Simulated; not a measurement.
# LaTl3, PBE0 with spin-orbit coupling: a self-consistent calculation at fixed positions

Program: an electronic-structure code (development build), plane waves with its own PAW datasets. The cell is a known structure type with other elements put in, then strained and with its atoms displaced. It was generated, and needn't be a real material.

## Input

Lengths are in Å, energies in eV and positions fractional. Keys for the starting density, mixing and convergence are left out.

```yaml
crystal:
  lattice:
    - [4.707886, -0.006529, -0.037849]
    - [-0.006529, 4.536765, 0.003612]
    - [-0.037849, 0.003612, 4.564846]
  atoms:
    - { symbol: La, position: [0.991138, 0.973417, 0.021572] }
    - { symbol: Tl, position: [0.007668, 0.498184, 0.519151] }
    - { symbol: Tl, position: [0.500673, 0.977122, 0.491959] }
    - { symbol: Tl, position: [0.525074, 0.49895, 0.007607] }
kpoints:
  mp_grid: { grid: [2, 2, 2], shift: [0, 0, 0] }
magnetization:
  noncollinear: true
  spin_orbit: true
scf:
  occupations: { method: fermi_dirac, width: 0.0162 }
hamiltonian:
  pseudopotentials: { kind: paw_fr }
  xc: pbe0
basis:
  ecutwfc: 420
```

## Result

The hybrid ran on the mesh above. Its free energy and density were then corrected to a 4×4×4 mesh, by adding the change that a PBE run showed between the two meshes.

- Free energy: -40614.6779 eV per cell, -10153.6695 eV per atom (its zero depends on the PAW datasets)
- Valence electrons: 50
- k-points at the start of the run: 8
- Spin: spinor wavefunctions, with every site's spin moment under 0.01 μB

Electrons near each atom are the smooth valence density's integral over a sphere (radii in Å: La 1.40, Tl 1.40). The spheres may overlap, only waves up to 11 Å⁻¹ are summed, and the values aren't ionic charges.

| Atom | Electrons |
|---|---|
| La 1 | 8.31 |
| Tl 2 | 11.46 |
| Tl 3 | 11.45 |
| Tl 4 | 11.44 |

Long-wave Fourier components of the smooth valence density, as its integral over the cell times exp(-iG·r), in electrons:

| h k l | d, Å | Re | Im |
|---|---|---|---|
| 1 0 0 | 4.707 | -2.72 | 1.51 |
| 0 0 1 | 4.564 | -2.87 | -0.71 |
| 0 1 0 | 4.537 | -3.03 | 2.34 |
| 1 0 -1 | 3.304 | -3.09 | 0.76 |
| 1 -1 0 | 3.271 | -3.11 | -0.18 |
| 1 1 0 | 3.262 | -3.20 | -0.90 |
| 1 0 1 | 3.251 | -2.81 | 2.79 |
| 0 1 1 | 3.220 | -2.97 | -1.79 |
| 0 1 -1 | 3.215 | -3.30 | 1.21 |
| 1 -1 -1 | 2.675 | 21.0 | -1.45 |
| 1 1 -1 | 2.667 | 20.8 | 1.50 |
| 1 -1 1 | 2.643 | 20.5 | -3.63 |
| 1 1 1 | 2.641 | 20.5 | -0.72 |
| 2 0 0 | 2.354 | 17.1 | -1.82 |

This state isn't known to be the ground state.
